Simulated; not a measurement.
# Tm4InGe4Pt2, PBE: a self-consistent calculation at fixed positions

Program: an electronic-structure code (development build), plane waves with its own PAW datasets. The cell is a known structure type with other elements put in, at an estimated volume. It was generated, and needn't be a real material.

## Input

Lengths are in Å, energies in eV and positions fractional. Keys for the starting density, mixing and convergence are left out.

```yaml
crystal:
  lattice:
    - [0.0, 4.198263, 0.0]
    - [7.669545, -2.099131, 0.0]
    - [2.220482, 0.0, -6.622881]
  atoms:
    - { symbol: Tm, position: [0.4094, 0.8188, 0.38885] }
    - { symbol: Tm, position: [0.5906, 0.1812, 0.61115] }
    - { symbol: Tm, position: [0.3447, 0.6894, 0.93666] }
    - { symbol: Tm, position: [0.6553, 0.3106, 0.06334] }
    - { symbol: In, position: [0.0, 0.0, 0.0] }
    - { symbol: Ge, position: [0.20088, 0.40176, 0.7371] }
    - { symbol: Ge, position: [0.79912, 0.59824, 0.2629] }
    - { symbol: Ge, position: [0.06519, 0.13038, 0.33771] }
    - { symbol: Ge, position: [0.93481, 0.86962, 0.66229] }
    - { symbol: Pt, position: [0.21809, 0.43618, 0.3616] }
    - { symbol: Pt, position: [0.78191, 0.56382, 0.6384] }
kpoints:
  mp_grid: { grid: [5, 3, 3], shift: [0.0, 0.0, 0.5] }
magnetization:
  spin_polarized: false
scf:
  occupations: { method: fermi_dirac }
  lower_state_search: "off"
hamiltonian:
  pseudopotentials: { kind: paw }
  xc: pbe
basis:
  ecutwfc: 420
```

## Result

- Free energy: -99477.5949 eV per cell, -9043.4177 eV per atom (its zero depends on the PAW datasets)
- Energy extrapolated to zero smearing: -99476.8664 eV per cell
- Valence electrons: 197
- k-points at the start of the run: 23
- Spin: not polarised

Electrons near each atom are the smooth valence density's integral over a sphere (radii in Å: Tm 1.40, In 1.40, Ge 1.40, Pt 1.40). The spheres may overlap, only waves up to 11 Å⁻¹ are summed, and the values aren't ionic charges.

| Atom | Electrons |
|---|---|
| Tm 1 | 20.99 |
| Tm 2 | 20.99 |
| Tm 3 | 20.97 |
| Tm 4 | 20.97 |
| In 5 | 11.52 |
| Ge 6 | 13.38 |
| Ge 7 | 13.38 |
| Ge 8 | 13.31 |
| Ge 9 | 13.31 |
| Pt 10 | 17.34 |
| Pt 11 | 17.34 |

Long-wave Fourier components of the smooth valence density, as its integral over the cell times exp(-iG·r), in electrons:

| h k l | d, Å | Re | Im |
|---|---|---|---|
| 0 1 0 | 7.272 | -20.0 | 0.00 |
| 0 0 1 | 6.623 | -18.4 | 0.00 |
| 0 1 1 | 5.923 | -6.14 | 0.00 |
| 0 1 -1 | 4.268 | -4.17 | 0.00 |
| 1 0 0 | 4.034 | -9.05 | 0.00 |
| 1 -1 0 | 4.034 | -9.05 | 0.00 |
| 0 2 1 | 3.726 | -6.44 | 0.00 |
| 0 2 0 | 3.636 | -15.8 | 0.00 |
| 1 0 1 | 3.588 | -7.53 | 0.00 |
| 1 -1 -1 | 3.588 | -7.52 | 0.00 |
| 0 1 2 | 3.456 | -15.6 | 0.00 |
| 1 0 -1 | 3.317 | 5.28 | 0.00 |
| 1 -1 1 | 3.317 | 5.28 | 0.00 |
| 0 0 2 | 3.311 | 3.80 | 0.00 |

This state isn't known to be the ground state.
